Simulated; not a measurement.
# Cl4Bi2Ag2S2, PBE with spin-orbit coupling: a self-consistent calculation at fixed positions

Program: an electronic-structure code (development build), plane waves with its own PAW datasets. The cell matches entry 1509234 of the Crystallography Open Database, at 0.997 times its volume per atom.

## Input

Lengths are in Å, energies in eV and positions fractional. Keys for the starting density, mixing and convergence are left out.

```yaml
crystal:
  lattice:
    - [3.967569, 0.0, 0.0]
    - [1.983784, -6.850076, 0.0]
    - [0.0, 0.0, -8.816375]
  atoms:
    - { symbol: Cl, position: [0.34378, 0.31244, 0.43785] }
    - { symbol: Cl, position: [0.65622, 0.68756, 0.93785] }
    - { symbol: Cl, position: [0.65622, 0.68756, 0.56215] }
    - { symbol: Cl, position: [0.34378, 0.31244, 0.06215] }
    - { symbol: Bi, position: [0.29152, 0.41696, 0.75] }
    - { symbol: Bi, position: [0.70848, 0.58304, 0.25] }
    - { symbol: Ag, position: [0.0, 0.0, 0.5] }
    - { symbol: Ag, position: [0.0, 0.0, 0.0] }
    - { symbol: S, position: [0.91903, 0.16194, 0.75] }
    - { symbol: S, position: [0.08097, 0.83806, 0.25] }
kpoints:
  mp_grid: { grid: [5, 3, 2], shift: [0.5, 0.0, 0.5] }
magnetization:
  noncollinear: true
  spin_orbit: true
scf:
  occupations: { method: fermi_dirac }
hamiltonian:
  pseudopotentials: { kind: paw_fr }
  xc: pbe
basis:
  ecutwfc: 420
```

## Result

- Free energy: -46190.2188 eV per cell, -4619.0219 eV per atom (its zero depends on the PAW datasets)
- Energy extrapolated to zero smearing: -46190.2176 eV per cell
- Valence electrons: 108
- k-points at the start of the run: 8
- Spin: spinor wavefunctions, with every site's spin moment under 0.01 μB

Electrons near each atom are the smooth valence density's integral over a sphere (radii in Å: Cl 1.28, Bi 1.40, Ag 1.40, S 1.32). The spheres may overlap, only waves up to 11 Å⁻¹ are summed, and the values aren't ionic charges.

| Atom | Electrons |
|---|---|
| Cl 1 | 6.18 |
| Cl 2 | 6.18 |
| Cl 3 | 6.18 |
| Cl 4 | 6.18 |
| Bi 5 | 12.62 |
| Bi 6 | 12.62 |
| Ag 7 | 17.97 |
| Ag 8 | 17.97 |
| S 9 | 5.37 |
| S 10 | 5.37 |

Long-wave Fourier components of the smooth valence density, as its integral over the cell times exp(-iG·r), in electrons:

| h k l | d, Å | Re | Im |
|---|---|---|---|
| 0 1 0 | 6.850 | 8.49 | 0.00 |
| 0 1 1 | 5.409 | 11.6 | 0.00 |
| 0 1 -1 | 5.409 | -11.6 | 0.00 |
| 0 0 2 | 4.408 | 16.2 | 0.00 |
| 1 0 0 | 3.811 | 20.3 | 0.00 |
| 1 1 0 | 3.811 | 20.3 | 0.00 |
| 0 1 2 | 3.707 | 36.6 | 0.00 |
| 0 1 -2 | 3.707 | 36.6 | 0.00 |
| 1 0 1 | 3.498 | 8.87 | 0.00 |
| 1 0 -1 | 3.498 | -8.87 | 0.00 |
| 1 1 1 | 3.498 | -8.87 | 0.00 |
| 1 1 -1 | 3.498 | 8.87 | 0.00 |
| 0 2 0 | 3.425 | 21.8 | 0.00 |
| 0 2 1 | 3.193 | -5.17 | 0.00 |

This state isn't known to be the ground state.
